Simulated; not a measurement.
# CsCd4As3, LDA with spin-orbit coupling: a self-consistent calculation at fixed positions

Program: an electronic-structure code (development build), plane waves with its own PAW datasets. The cell is strained, with displaced atoms. It was generated, and needn't be a real material.

## Input

Lengths are in Å, energies in eV and positions fractional. Keys for the starting density, mixing and convergence are left out.

```yaml
crystal:
  lattice:
    - [4.604309, -0.017385, -0.010443]
    - [-0.017385, 4.527138, 0.017466]
    - [-0.025038, 0.041877, 10.891391]
  atoms:
    - { symbol: Cs, position: [0.99386, 0.007609, 0.493171] }
    - { symbol: Cd, position: [0.965282, 0.490463, 0.191155] }
    - { symbol: Cd, position: [0.457996, 0.001414, 0.139342] }
    - { symbol: Cd, position: [0.964325, 0.484546, 0.849918] }
    - { symbol: Cd, position: [0.478193, 0.041653, 0.814355] }
    - { symbol: As, position: [0.486835, 0.497171, 0.301892] }
    - { symbol: As, position: [0.488052, 0.510378, 0.702729] }
    - { symbol: As, position: [0.020489, 0.995627, 0.006013] }
kpoints:
  mp_grid: { grid: [4, 4, 2], shift: [0.0, 0.5, 0.0] }
magnetization:
  noncollinear: true
  spin_orbit: true
scf:
  occupations: { method: fermi_dirac }
hamiltonian:
  pseudopotentials: { kind: paw_fr }
  xc: lda
basis:
  ecutwfc: 420
```

## Result

- Free energy: -52313.4454 eV per cell, -6539.1807 eV per atom (its zero depends on the PAW datasets)
- Energy extrapolated to zero smearing: -52313.4387 eV per cell
- Valence electrons: 134
- k-points at the start of the run: 16
- Spin: spinor wavefunctions, with every site's spin moment under 0.01 μB

Electrons near each atom are the smooth valence density's integral over a sphere (radii in Å: Cs 1.40, Cd 1.40, As 1.40). The spheres may overlap, only waves up to 11 Å⁻¹ are summed, and the values aren't ionic charges.

| Atom | Electrons |
|---|---|
| Cs 1 | 6.66 |
| Cd 2 | 18.77 |
| Cd 3 | 18.76 |
| Cd 4 | 18.71 |
| Cd 5 | 18.80 |
| As 6 | 14.01 |
| As 7 | 14.06 |
| As 8 | 14.05 |

Long-wave Fourier components of the smooth valence density, as its integral over the cell times exp(-iG·r), in electrons:

| h k l | d, Å | Re | Im |
|---|---|---|---|
| 0 0 1 | 10.891 | 35.7 | -0.23 |
| 0 0 2 | 5.446 | -35.5 | 0.46 |
| 1 0 0 | 4.604 | -7.34 | -2.69 |
| 0 1 0 | 4.527 | -7.67 | -6.32 |
| 1 0 -1 | 4.248 | 14.2 | 4.02 |
| 1 0 1 | 4.234 | 12.2 | -6.77 |
| 0 1 1 | 4.192 | 18.8 | 0.56 |
| 0 1 -1 | 4.169 | 12.6 | -5.69 |
| 0 0 3 | 3.630 | -29.6 | -3.93 |
| 1 0 -2 | 3.524 | 33.7 | -7.56 |
| 1 0 2 | 3.508 | 27.0 | 5.25 |
| 0 1 2 | 3.494 | 39.7 | -5.84 |
| 0 1 -2 | 3.468 | 31.6 | 12.6 |
| 1 -1 0 | 3.240 | -19.5 | -12.5 |

This state isn't known to be the ground state.
